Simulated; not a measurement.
# PtBr2, PBE with spin-orbit coupling: a self-consistent calculation at fixed positions

Program: an electronic-structure code (development build), plane waves with its own PAW datasets. The cell is a known structure type with other elements put in, at an estimated volume. It was generated, and needn't be a real material.

## Input

Lengths are in Å, energies in eV and positions fractional. Keys for the starting density, mixing and convergence are left out.

```yaml
crystal:
  lattice:
    - [1.985696, 3.439325, 0.0]
    - [-1.985696, 3.439325, 0.0]
    - [0.0, 0.0, 5.647733]
  atoms:
    - { symbol: Pt, position: [0.0, 0.0, 0.0] }
    - { symbol: Br, position: [0.3333, 0.3334, 0.227] }
    - { symbol: Br, position: [0.6667, 0.6666, 0.773] }
kpoints:
  mp_grid: { grid: [5, 5, 3], shift: [0.0, 0.0, 0.5] }
magnetization:
  noncollinear: true
  spin_orbit: true
scf:
  occupations: { method: fermi_dirac }
hamiltonian:
  pseudopotentials: { kind: paw_fr }
  xc: pbe
basis:
  ecutwfc: 420
```

## Result

- Free energy: -18124.4165 eV per cell, -6041.4722 eV per atom (its zero depends on the PAW datasets)
- Energy extrapolated to zero smearing: -18124.3437 eV per cell
- Valence electrons: 32
- k-points at the start of the run: 24
- Spin: spinor wavefunctions, with every site's spin moment under 0.01 μB

Electrons near each atom are the smooth valence density's integral over a sphere (radii in Å: Pt 1.40, Br 1.40). The spheres may overlap, only waves up to 11 Å⁻¹ are summed, and the values aren't ionic charges.

| Atom | Electrons |
|---|---|
| Pt 1 | 16.83 |
| Br 2 | 6.09 |
| Br 3 | 6.09 |

Long-wave Fourier components of the smooth valence density, as the integral over the cell of the density times exp(-iG·r), in electrons:

| h k l | d, Å | Re | Im |
|---|---|---|---|
| 0 0 1 | 5.648 | 16.9 | 0.00 |
| 0 1 0 | 3.439 | 8.61 | 0.00 |
| 1 0 0 | 3.439 | 8.62 | 0.00 |
| 1 1 0 | 3.439 | 8.62 | 0.00 |
| 0 1 1 | 2.938 | 5.60 | 0.00 |
| 0 1 -1 | 2.938 | 14.8 | 0.00 |
| 1 0 1 | 2.938 | 5.60 | 0.00 |
| 1 0 -1 | 2.938 | 14.8 | 0.00 |
| 1 1 1 | 2.938 | 14.8 | 0.00 |
| 1 1 -1 | 2.938 | 5.60 | 0.00 |
| 0 0 2 | 2.824 | 5.54 | 0.00 |
| 0 1 2 | 2.183 | 7.87 | 0.00 |
| 0 1 -2 | 2.183 | 9.03 | 0.00 |
| 1 0 2 | 2.183 | 7.87 | 0.00 |

This state isn't known to be the ground state.
